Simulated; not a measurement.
# Se4TiZr, r2SCAN +U: a self-consistent calculation at fixed positions

Program: an electronic-structure code (development build), plane waves with its own PAW datasets. The cell matches entry 1523424 of the Crystallography Open Database, at 0.981 times its volume per atom.

## Input

Lengths are in Å, energies in eV and positions fractional. Keys for the starting density, mixing and convergence are left out.

```yaml
crystal:
  lattice:
    - [6.061648, 0.0, 0.0]
    - [0.0, 3.645932, 0.0]
    - [0.0, 0.0, 6.161019]
  atoms:
    - { symbol: Se, position: [0.25, 0.0, 0.33] }
    - { symbol: Se, position: [0.75, 0.0, 0.67] }
    - { symbol: Ti, position: [0.0, 0.0, 0.0] }
    - { symbol: Se, position: [0.25, 0.5, 0.83] }
    - { symbol: Se, position: [0.75, 0.5, 0.17] }
    - { symbol: Zr, position: [0.0, 0.5, 0.5] }
kpoints:
  mp_grid: { grid: [3, 5, 3], shift: [0.0, 0.0, 0.0] }
magnetization:
  spin_polarized: false
scf:
  occupations: { method: gaussian, width: 0.0926 }
  lower_state_search: "off"
hamiltonian:
  pseudopotentials: { kind: paw }
  xc: r2scan
  hubbard:
    projectors: all-electron-ortho-atomic
    sites: [{ species: Ti, l: d, u_eff: 1.01 }]
basis:
  ecutwfc: 500
```

## Result

- Free energy: -28619.0702 eV per cell, -4769.8450 eV per atom (its zero depends on the PAW datasets)
- Energy extrapolated to zero smearing: -28619.0682 eV per cell
- Valence electrons: 88
- k-points at the start of the run: 15
- Spin: not polarised

Electrons near each atom are the smooth valence density's integral over a sphere (radii in Å: Se 1.40, Ti 1.40, Zr 1.40). The spheres may overlap, only waves up to 11 Å⁻¹ are summed, and the values aren't ionic charges.

| Atom | Electrons |
|---|---|
| Se 1 | 15.24 |
| Se 2 | 15.24 |
| Ti 3 | 10.86 |
| Se 4 | 15.19 |
| Se 5 | 15.19 |
| Zr 6 | 10.24 |

Eigenvalues of the Hubbard occupation matrices (for one spin):

- Ti 3 3d: 0.14 0.17 0.19 0.39 0.40

Long-wave Fourier components of the smooth valence density, as its integral over the cell times exp(-iG·r), in electrons:

| h k l | d, Å | Re | Im |
|---|---|---|---|
| 0 0 1 | 6.161 | 0.52 | 0.00 |
| 1 0 0 | 6.062 | 19.9 | 0.00 |
| 1 0 1 | 4.321 | 0.83 | 0.00 |
| 1 0 -1 | 4.321 | 0.88 | 0.00 |
| 0 1 0 | 3.646 | 1.07 | 0.00 |
| 0 1 1 | 3.138 | -8.08 | 0.00 |
| 0 1 -1 | 3.138 | -8.08 | 0.00 |
| 1 1 0 | 3.124 | 1.28 | 0.00 |
| 1 -1 0 | 3.124 | 1.28 | 0.00 |
| 0 0 2 | 3.080 | -10.5 | 0.00 |
| 2 0 0 | 3.031 | -30.7 | 0.00 |
| 1 1 1 | 2.787 | -24.4 | 0.00 |
| 1 1 -1 | 2.787 | 48.5 | 0.00 |
| 1 -1 1 | 2.787 | -24.4 | 0.00 |

This state isn't known to be the ground state.
